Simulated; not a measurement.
# H2Al2Sr, r2SCAN: a self-consistent calculation at fixed positions

Program: an electronic-structure code (development build), plane waves with its own PAW datasets. The cell is strained, with displaced atoms. It was generated, and needn't be a real material.

## Input

Lengths are in Å, energies in eV and positions fractional. Keys for the starting density, mixing and convergence are left out.

```yaml
crystal:
  lattice:
    - [2.216839, 3.86289, 0.029239]
    - [-2.291856, 3.906201, 0.009895]
    - [0.020182, 0.023573, 4.70182]
  atoms:
    - { symbol: H, position: [0.357806, 0.304167, 0.097384] }
    - { symbol: H, position: [0.710635, 0.670667, 0.880139] }
    - { symbol: Al, position: [0.362812, 0.339403, 0.481839] }
    - { symbol: Al, position: [0.708956, 0.648811, 0.500845] }
    - { symbol: Sr, position: [0.971782, 0.010874, 0.015257] }
kpoints:
  mp_grid: { grid: [5, 5, 4], shift: [0.0, 0.5, 0.5] }
magnetization:
  spin_polarized: false
scf:
  occupations: { method: fermi_dirac, width: 0.0363 }
  lower_state_search: "off"
hamiltonian:
  pseudopotentials: { kind: paw }
  xc: r2scan
basis:
  ecutwfc: 500
```

## Result

- Free energy: -4669.3322 eV per cell, -933.8664 eV per atom (its zero depends on the PAW datasets)
- Energy extrapolated to zero smearing: -4669.3320 eV per cell
- Valence electrons: 18
- k-points at the start of the run: 50
- Spin: not polarised

Electrons near each atom are the smooth valence density's integral over a sphere (radii in Å: H 0.66, Al 1.40, Sr 1.40). The spheres may overlap, only waves up to 11 Å⁻¹ are summed, and the values aren't ionic charges.

| Atom | Electrons |
|---|---|
| H 1 | 0.66 |
| H 2 | 0.66 |
| Al 3 | 2.19 |
| Al 4 | 2.21 |
| Sr 5 | 8.03 |

Long-wave Fourier components of the smooth valence density, as its integral over the cell times exp(-iG·r), in electrons:

| h k l | d, Å | Re | Im |
|---|---|---|---|
| 0 0 1 | 4.702 | 4.98 | -0.76 |
| 0 1 0 | 3.932 | 4.01 | -0.52 |
| 1 1 0 | 3.884 | 3.80 | 1.01 |
| 1 0 0 | 3.867 | 4.09 | 1.48 |
| 0 1 -1 | 3.020 | 5.73 | 0.11 |
| 0 1 1 | 3.013 | 3.76 | -0.91 |
| 1 1 1 | 3.009 | 5.21 | -0.03 |
| 1 0 1 | 3.005 | 3.62 | 0.51 |
| 1 1 -1 | 2.979 | 3.39 | 1.15 |
| 1 0 -1 | 2.968 | 5.19 | 0.96 |
| 0 0 2 | 2.351 | 3.71 | -0.53 |
| 1 2 0 | 2.264 | 3.98 | 0.07 |
| 1 -1 0 | 2.254 | 3.84 | 0.42 |
| 2 1 0 | 2.227 | 3.58 | 0.53 |

This state isn't known to be the ground state.
